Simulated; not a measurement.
# Ca8F15N, r2SCAN: a self-consistent calculation at fixed positions

Program: an electronic-structure code (development build), plane waves with its own PAW datasets. The cell is a crystal's, with a point defect. It was generated, and needn't be a real material.

## Input

Lengths are in Å, energies in eV and positions fractional. Keys for the starting density, mixing and convergence are left out.

```yaml
crystal:
  lattice:
    - [0.0, 5.44880892, 5.44880892]
    - [5.44880892, 0.0, 5.44880892]
    - [5.44880892, 5.44880892, 0.0]
  atoms:
    - { symbol: Ca, position: [0.0, 0.0, 0.0] }
    - { symbol: Ca, position: [0.0, 0.0, 0.5] }
    - { symbol: Ca, position: [0.0, 0.5, 0.0] }
    - { symbol: Ca, position: [0.0, 0.5, 0.5] }
    - { symbol: Ca, position: [0.5, 0.0, 0.0] }
    - { symbol: Ca, position: [0.5, 0.0, 0.5] }
    - { symbol: Ca, position: [0.5, 0.5, 0.0] }
    - { symbol: Ca, position: [0.5, 0.5, 0.5] }
    - { symbol: F, position: [0.125, 0.125, 0.125] }
    - { symbol: F, position: [0.125, 0.125, 0.625] }
    - { symbol: F, position: [0.125, 0.625, 0.125] }
    - { symbol: F, position: [0.125, 0.625, 0.625] }
    - { symbol: F, position: [0.625, 0.125, 0.125] }
    - { symbol: F, position: [0.625, 0.125, 0.625] }
    - { symbol: F, position: [0.625, 0.625, 0.125] }
    - { symbol: F, position: [0.625, 0.625, 0.625] }
    - { symbol: F, position: [0.375, 0.375, 0.375] }
    - { symbol: F, position: [0.375, 0.375, 0.875] }
    - { symbol: F, position: [0.375, 0.875, 0.375] }
    - { symbol: F, position: [0.375, 0.875, 0.875] }
    - { symbol: F, position: [0.875, 0.375, 0.375] }
    - { symbol: F, position: [0.875, 0.375, 0.875] }
    - { symbol: F, position: [0.875, 0.875, 0.375] }
    - { symbol: "N", position: [0.875, 0.875, 0.875], spin: 1.0 }
kpoints:
  mp_grid: { grid: [3, 3, 3], shift: [0.0, 0.0, 0.0] }
magnetization:
  spin_polarized: true
scf:
  occupations: { method: fermi_dirac, width: 0.0504 }
hamiltonian:
  pseudopotentials: { kind: paw }
  xc: r2scan
basis:
  ecutwfc: 500
total_charge: -1
```

## Result

- Free energy: -27146.5750 eV per cell, -1131.1073 eV per atom (its zero depends on the PAW datasets)
- Energy extrapolated to zero smearing: -27146.5750 eV per cell
- Valence electrons: 191
- k-points at the start of the run: 14 (the crystal's symmetry wasn't imposed)
- Spin: collinear
- Total spin moment of the cell: about 1.0 μB

Electrons near each atom are the smooth valence density's integral over a sphere (radii in Å: Ca 1.40, F 0.96, N 1.02). The spheres may overlap, only waves up to 11 Å⁻¹ are summed, and the values aren't ionic charges. The spin moments are the program's own, from other spheres that don't overlap.

| Atom | Electrons | Spin moment, μB |
|---|---|---|
| Ca 1 | 8.59 | 0.01 |
| Ca 2 | 8.59 | 0.01 |
| Ca 3 | 8.59 | 0.01 |
| Ca 4 | 8.51 | 0.00 |
| Ca 5 | 8.59 | 0.01 |
| Ca 6 | 8.51 | 0.00 |
| Ca 7 | 8.51 | 0.00 |
| Ca 8 | 8.51 | 0.00 |
| F 9 | 6.78 | 0.00 |
| F 10 | 6.78 | 0.00 |
| F 11 | 6.77 | 0.02 |
| F 12 | 6.78 | 0.00 |
| F 13 | 6.78 | 0.00 |
| F 14 | 6.77 | 0.02 |
| F 15 | 6.78 | 0.00 |
| F 16 | 6.78 | 0.00 |
| F 17 | 6.78 | 0.00 |
| F 18 | 6.78 | 0.00 |
| F 19 | 6.78 | 0.00 |
| F 20 | 6.78 | 0.00 |
| F 21 | 6.78 | 0.00 |
| F 22 | 6.78 | 0.00 |
| F 23 | 6.78 | 0.00 |
| N 24 | 4.69 | 0.75 |

Long-wave Fourier components of the smooth valence density, as its integral over the cell times exp(-iG·r), in electrons:

| h k l | d, Å | Re | Im |
|---|---|---|---|
| 0 0 1 | 6.292 | -1.19 | -1.26 |
| 0 1 0 | 6.292 | -1.19 | -1.26 |
| 1 0 0 | 6.292 | -1.19 | -1.26 |
| 1 1 1 | 6.292 | 1.19 | -1.26 |
| 0 1 1 | 5.449 | 0.00 | -1.83 |
| 1 0 1 | 5.449 | 0.00 | -1.68 |
| 1 1 0 | 5.449 | 0.00 | -1.83 |
| 0 1 -1 | 3.853 | -1.83 | 0.00 |
| 1 0 -1 | 3.853 | -1.99 | 0.00 |
| 1 1 2 | 3.853 | 1.83 | 0.00 |
| 1 2 1 | 3.853 | 1.99 | 0.00 |
| 1 -1 0 | 3.853 | -1.83 | 0.00 |
| 2 1 1 | 3.853 | 1.83 | 0.00 |
| 0 1 2 | 3.286 | 1.45 | -1.47 |

This state isn't known to be the ground state.
